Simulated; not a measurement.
# YRbS2, PBE: a self-consistent calculation at fixed positions

Program: an electronic-structure code (development build), plane waves with its own PAW datasets. The cell is disordered. It was generated, and needn't be a real material.

## Input

Lengths are in Å, energies in eV and positions fractional. Keys for the starting density, mixing and convergence are left out.

```yaml
crystal:
  lattice:
    - [4.995785, -0.298726, -0.724307]
    - [0.628963, 4.469244, 0.621545]
    - [0.2797, -0.725779, 5.360231]
  atoms:
    - { symbol: "Y", position: [0.615284, 0.421974, 0.080556] }
    - { symbol: Rb, position: [0.110176, 0.939832, 0.835909] }
    - { symbol: S, position: [0.779584, 0.46711, 0.58466] }
    - { symbol: S, position: [0.502623, 0.946346, 0.420317] }
kpoints:
  mp_grid: { grid: [4, 4, 4], shift: [0.0, 0.5, 0.0] }
magnetization:
  spin_polarized: false
scf:
  occupations: { method: fermi_dirac }
  lower_state_search: "off"
hamiltonian:
  pseudopotentials: { kind: paw }
  xc: pbe
basis:
  ecutwfc: 420
```

## Result

- Free energy: -8921.7451 eV per cell, -2230.4363 eV per atom (its zero depends on the PAW datasets)
- Energy extrapolated to zero smearing: -8921.7047 eV per cell
- Valence electrons: 32
- k-points at the start of the run: 32
- Spin: not polarised

Electrons near each atom are the smooth valence density's integral over a sphere (radii in Å: Y 1.40, Rb 1.40, S 1.32). The spheres may overlap, only waves up to 11 Å⁻¹ are summed, and the values aren't ionic charges.

| Atom | Electrons |
|---|---|
| Y 1 | 8.73 |
| Rb 2 | 7.52 |
| S 3 | 5.25 |
| S 4 | 5.14 |

Long-wave Fourier components of the smooth valence density, as the integral over the cell of the density times exp(-iG·r), in electrons:

| h k l | d, Å | Re | Im |
|---|---|---|---|
| 0 0 1 | 5.397 | 2.18 | 1.88 |
| 1 0 0 | 5.030 | -4.61 | 5.62 |
| 0 1 0 | 4.547 | -1.03 | -0.74 |
| 1 0 -1 | 3.844 | -2.64 | -9.36 |
| 1 0 1 | 3.535 | 3.24 | 6.66 |
| 0 1 1 | 3.505 | -4.30 | 1.38 |
| 1 1 0 | 3.479 | 7.53 | -7.32 |
| 0 1 -1 | 3.451 | -0.15 | -5.12 |
| 1 -1 0 | 3.277 | 0.12 | -11.3 |
| 1 1 -1 | 2.987 | 7.03 | -1.03 |
| 1 -1 -1 | 2.886 | 3.00 | -6.11 |
| 1 1 1 | 2.865 | 9.46 | 2.97 |
| 1 -1 1 | 2.723 | 6.85 | -3.22 |
| 0 0 2 | 2.699 | 2.64 | -0.80 |

This state isn't known to be the ground state.
